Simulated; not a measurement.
# Ce2Os4, PBE +U with spin-orbit coupling: a self-consistent calculation at fixed positions

Program: an electronic-structure code (development build), plane waves with its own PAW datasets. The cell matches entry 1524182 of the Crystallography Open Database, at 0.968 times its volume per atom.

## Input

Lengths are in Å, energies in eV and positions fractional. Keys for the starting density, mixing and convergence are left out.

```yaml
crystal:
  lattice:
    - [0.0, 3.74658964, 3.74658964]
    - [3.74658964, 0.0, 3.74658964]
    - [3.74658964, 3.74658964, 0.0]
  atoms:
    - { symbol: Ce, position: [0.0, 0.0, 0.0], spin: 1, spin_axis: [-0.01406, -0.05089, 0.99861] }
    - { symbol: Ce, position: [0.25, 0.25, 0.25], spin: 1, spin_axis: [-0.91031, 0.21261, 0.35516] }
    - { symbol: Os, position: [0.625, 0.625, 0.625], spin: 2, spin_axis: [-0.31031, -0.92889, 0.20217] }
    - { symbol: Os, position: [0.125, 0.625, 0.625], spin: 2, spin_axis: [-0.6205, 0.77827, 0.09631] }
    - { symbol: Os, position: [0.625, 0.625, 0.125], spin: 2, spin_axis: [0.69564, -0.69788, 0.17044] }
    - { symbol: Os, position: [0.625, 0.125, 0.625], spin: 2, spin_axis: [0.41955, -0.64535, -0.63836] }
kpoints:
  mp_grid: { grid: [4, 4, 4], shift: [0.0, 0.0, 0.0] }
magnetization:
  noncollinear: true
  spin_orbit: true
scf:
  occupations: { method: methfessel_paxton, width: 0.0261 }
hamiltonian:
  pseudopotentials: { kind: paw_fr }
  xc: pbe
  hubbard:
    projectors: atomic
    sites: [{ species: Os, l: d, u: 2.76, j: 0.43 }]
basis:
  ecutwfc: 420
```

## Result

- Free energy: -58812.1346 eV per cell, -9802.0224 eV per atom (its zero depends on the PAW datasets)
- Energy extrapolated to zero smearing: -58812.1346 eV per cell
- Valence electrons: 88
- k-points at the start of the run: 64
- Spin: spinor wavefunctions
- Total spin moment of the cell: about (0.0, 0.2, 0.0) μB

Electrons near each atom are the smooth valence density's integral over a sphere (radii in Å: Ce 1.40, Os 1.40). The spheres may overlap, only waves up to 11 Å⁻¹ are summed, and the values aren't ionic charges. The spin moments are the program's own, under a smooth weight round each atom that overlaps its neighbours', so an atom can show some of a neighbour's spin and they needn't add up to the total.

| Atom | Electrons | Spin moment (x, y, z), μB |
|---|---|---|
| Ce 1 | 9.55 | 0.00, 0.10, 0.00 |
| Ce 2 | 9.55 | 0.00, 0.10, 0.00 |
| Os 3 | 15.15 | 0.00, -0.01, 0.00 |
| Os 4 | 15.15 | 0.00, -0.01, 0.00 |
| Os 5 | 15.15 | 0.00, -0.01, 0.00 |
| Os 6 | 15.15 | 0.00, -0.01, 0.00 |

Eigenvalues of the Hubbard occupation matrices (spin and orbital together):

- Os 3 5d: 0.73 0.73 0.74 0.74 0.80 0.80 0.85 0.85 0.88 0.88
- Os 4 5d: 0.73 0.73 0.74 0.74 0.80 0.80 0.85 0.85 0.88 0.88
- Os 5 5d: 0.73 0.73 0.74 0.74 0.80 0.80 0.85 0.85 0.88 0.88
- Os 6 5d: 0.73 0.73 0.74 0.74 0.80 0.80 0.85 0.85 0.88 0.88

Long-wave Fourier components of the smooth valence density, as its integral over the cell times exp(-iG·r), in electrons:

| h k l | d, Å | Re | Im |
|---|---|---|---|
| 0 0 1 | 4.326 | -9.69 | 9.69 |
| 0 1 0 | 4.326 | -9.69 | 9.69 |
| 1 0 0 | 4.326 | -9.69 | 9.69 |
| 1 1 1 | 4.326 | -9.69 | -9.69 |
| 1 1 2 | 2.649 | 6.96 | 0.00 |
| 1 2 1 | 2.649 | 6.96 | 0.00 |
| 1 -1 0 | 2.649 | 6.96 | 0.00 |
| 2 1 1 | 2.649 | 6.96 | 0.00 |
| 0 1 -1 | 2.649 | 6.96 | 0.00 |
| 1 0 -1 | 2.649 | 6.96 | 0.00 |
| 0 2 1 | 2.259 | 11.3 | 11.3 |
| 1 1 -1 | 2.259 | 11.3 | -11.3 |
| 1 2 0 | 2.259 | 11.3 | 11.3 |
| 1 2 2 | 2.259 | 11.3 | -11.3 |

This state isn't known to be the ground state. An open f shell has many self-consistent states, and a run often ends in a higher one.
